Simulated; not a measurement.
# Ga12Y2, a composed functional: a self-consistent calculation at fixed positions

Program: an electronic-structure code (development build), plane waves with its own PAW datasets. The cell is a known structure type with other elements put in, at an estimated volume, with no exact symmetry. It was generated, and needn't be a real material.

## Input

Lengths are in Å, energies in eV and positions fractional. Keys for the starting density, mixing and convergence are left out.

```yaml
crystal:
  lattice:
    - [5.71885094, -0.0935365, -0.02935948]
    - [-0.0935365, 6.06817302, -0.01125132]
    - [-0.03726892, -0.01428202, 7.53354051]
  atoms:
    - { symbol: Ga, position: [0.989258, 0.972384, 0.168885] }
    - { symbol: Ga, position: [0.989145, 0.007374, 0.836817] }
    - { symbol: Ga, position: [0.497882, 0.500108, 0.842753] }
    - { symbol: Ga, position: [0.502113, 0.49277, 0.163146] }
    - { symbol: Ga, position: [0.688093, 0.190685, 0.34433] }
    - { symbol: Ga, position: [0.809002, 0.659101, 0.348236] }
    - { symbol: Ga, position: [0.299059, 0.809154, 0.350608] }
    - { symbol: Ga, position: [0.168315, 0.308435, 0.360017] }
    - { symbol: Ga, position: [0.690833, 0.805698, 0.637572] }
    - { symbol: Ga, position: [0.8258, 0.340782, 0.638385] }
    - { symbol: Ga, position: [0.308671, 0.178792, 0.653069] }
    - { symbol: Ga, position: [0.183746, 0.67342, 0.645802] }
    - { symbol: "Y", position: [0.002431, 0.503425, 0.999822] }
    - { symbol: "Y", position: [0.50658, 0.993219, 0.983295] }
kpoints:
  mp_grid: { grid: [3, 3, 3], shift: [0.0, 0.5, 0.5] }
magnetization:
  spin_polarized: false
scf:
  occupations: { method: gaussian, width: 0.0878 }
  lower_state_search: "off"
hamiltonian:
  pseudopotentials: { kind: paw }
  xc:
    exchange: { pbe: { weight: 1.0, kappa: 0.923, mu: 0.1244 } }
    correlation: { pbe: { weight: 1.0, beta: 0.0416 } }
basis:
  ecutwfc: 420
```

## Result

- Free energy: -52548.3927 eV per cell, -3753.4566 eV per atom (its zero depends on the PAW datasets)
- Energy extrapolated to zero smearing: -52548.3835 eV per cell
- Valence electrons: 178
- k-points at the start of the run: 14
- Spin: not polarised

Electrons near each atom are the smooth valence density's integral over a sphere (radii in Å: Ga 1.40, Y 1.40). The spheres may overlap, only waves up to 11 Å⁻¹ are summed, and the values aren't ionic charges.

| Atom | Electrons |
|---|---|
| Ga 1 | 12.31 |
| Ga 2 | 12.27 |
| Ga 3 | 12.30 |
| Ga 4 | 12.33 |
| Ga 5 | 12.12 |
| Ga 6 | 12.19 |
| Ga 7 | 12.10 |
| Ga 8 | 12.08 |
| Ga 9 | 12.08 |
| Ga 10 | 12.07 |
| Ga 11 | 12.14 |
| Ga 12 | 12.11 |
| Y 13 | 8.91 |
| Y 14 | 8.89 |

Long-wave Fourier components of the smooth valence density, as its integral over the cell times exp(-iG·r), in electrons:

| h k l | d, Å | Re | Im |
|---|---|---|---|
| 0 0 1 | 7.533 | -14.5 | -0.46 |
| 0 1 0 | 6.066 | -4.84 | 1.42 |
| 1 0 0 | 5.716 | 3.53 | 1.87 |
| 0 1 -1 | 4.734 | 1.64 | 0.27 |
| 0 1 1 | 4.715 | 2.94 | 1.27 |
| 1 0 -1 | 4.576 | -5.47 | 1.61 |
| 1 0 1 | 4.532 | -0.86 | -0.27 |
| 1 -1 0 | 4.228 | 13.9 | -2.10 |
| 1 1 0 | 4.096 | 13.6 | -1.41 |
| 0 0 2 | 3.767 | -27.3 | 1.38 |
| 1 -1 -1 | 3.694 | 18.5 | -0.71 |
| 1 -1 1 | 3.679 | 13.0 | 2.05 |
| 1 1 -1 | 3.613 | 15.2 | 9.55 |
| 1 1 1 | 3.583 | 17.6 | 0.62 |

This state isn't known to be the ground state.
